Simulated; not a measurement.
# Si4Ru6Er2, a composed functional: a self-consistent calculation at fixed positions

Program: an electronic-structure code (development build), plane waves with its own PAW datasets. The cell is a known structure type with other elements put in, at an estimated volume. It was generated, and needn't be a real material.

## Input

Lengths are in Å, energies in eV and positions fractional. Keys for the starting density, mixing and convergence are left out.

```yaml
crystal:
  lattice:
    - [2.744187, 4.753072, 0.0]
    - [-2.744187, 4.753072, 0.0]
    - [0.0, 0.0, 6.884642]
  atoms:
    - { symbol: Si, position: [0.3333, 0.3334, 0.0] }
    - { symbol: Si, position: [0.6666, 0.6667, 0.5] }
    - { symbol: Si, position: [0.6667, 0.6666, 0.0] }
    - { symbol: Si, position: [0.3334, 0.3333, 0.5] }
    - { symbol: Ru, position: [0.48, 0.51, 0.25] }
    - { symbol: Ru, position: [0.49, 0.99, 0.75] }
    - { symbol: Ru, position: [0.01, 0.48, 0.25] }
    - { symbol: Ru, position: [0.52, 0.49, 0.75] }
    - { symbol: Ru, position: [0.51, 0.01, 0.25] }
    - { symbol: Ru, position: [0.99, 0.52, 0.75] }
    - { symbol: Er, position: [0.0, 0.0, 0.0] }
    - { symbol: Er, position: [0.0, 0.0, 0.5] }
kpoints:
  mp_grid: { grid: [4, 4, 3], shift: [0.0, 0.0, 0.5] }
magnetization:
  spin_polarized: false
scf:
  occupations: { method: methfessel_paxton, width: 0.2798 }
  lower_state_search: "off"
hamiltonian:
  pseudopotentials: { kind: paw }
  xc:
    exchange: { pbe: { weight: 1.0, kappa: 0.625, mu: 0.1835 } }
    correlation: pbe
basis:
  ecutwfc: 420
```

## Result

- Free energy: -61690.1341 eV per cell, -5140.8445 eV per atom (its zero depends on the PAW datasets)
- Energy extrapolated to zero smearing: -61690.0514 eV per cell
- Valence electrons: 156
- k-points at the start of the run: 26
- Spin: not polarised

Electrons near each atom are the smooth valence density's integral over a sphere (radii in Å: Si 1.40, Ru 1.40, Er 1.40). The spheres may overlap, only waves up to 11 Å⁻¹ are summed, and the values aren't ionic charges.

| Atom | Electrons |
|---|---|
| Si 1 | 4.43 |
| Si 2 | 4.43 |
| Si 3 | 4.43 |
| Si 4 | 4.43 |
| Ru 5 | 15.66 |
| Ru 6 | 15.66 |
| Ru 7 | 15.66 |
| Ru 8 | 15.66 |
| Ru 9 | 15.66 |
| Ru 10 | 15.66 |
| Er 11 | 20.01 |
| Er 12 | 20.01 |

Long-wave Fourier components of the smooth valence density, as its integral over the cell times exp(-iG·r), in electrons:

| h k l | d, Å | Re | Im |
|---|---|---|---|
| 1 1 0 | 4.753 | 5.82 | 0.00 |
| 1 0 0 | 4.753 | 5.82 | 0.00 |
| 0 1 0 | 4.753 | 5.82 | 0.00 |
| 1 1 1 | 3.912 | 2.99 | 0.00 |
| 1 1 -1 | 3.912 | -2.99 | 0.00 |
| 0 1 1 | 3.911 | -2.99 | 0.00 |
| 0 1 -1 | 3.911 | 2.99 | 0.00 |
| 1 0 1 | 3.911 | -2.99 | 0.00 |
| 1 0 -1 | 3.911 | 2.99 | 0.00 |
| 0 0 2 | 3.442 | -27.4 | 0.00 |
| 1 1 2 | 2.788 | 43.7 | 0.00 |
| 1 1 -2 | 2.788 | 43.7 | 0.00 |
| 0 1 2 | 2.788 | 43.7 | 0.00 |
| 0 1 -2 | 2.788 | 43.7 | 0.00 |

This state isn't known to be the ground state.
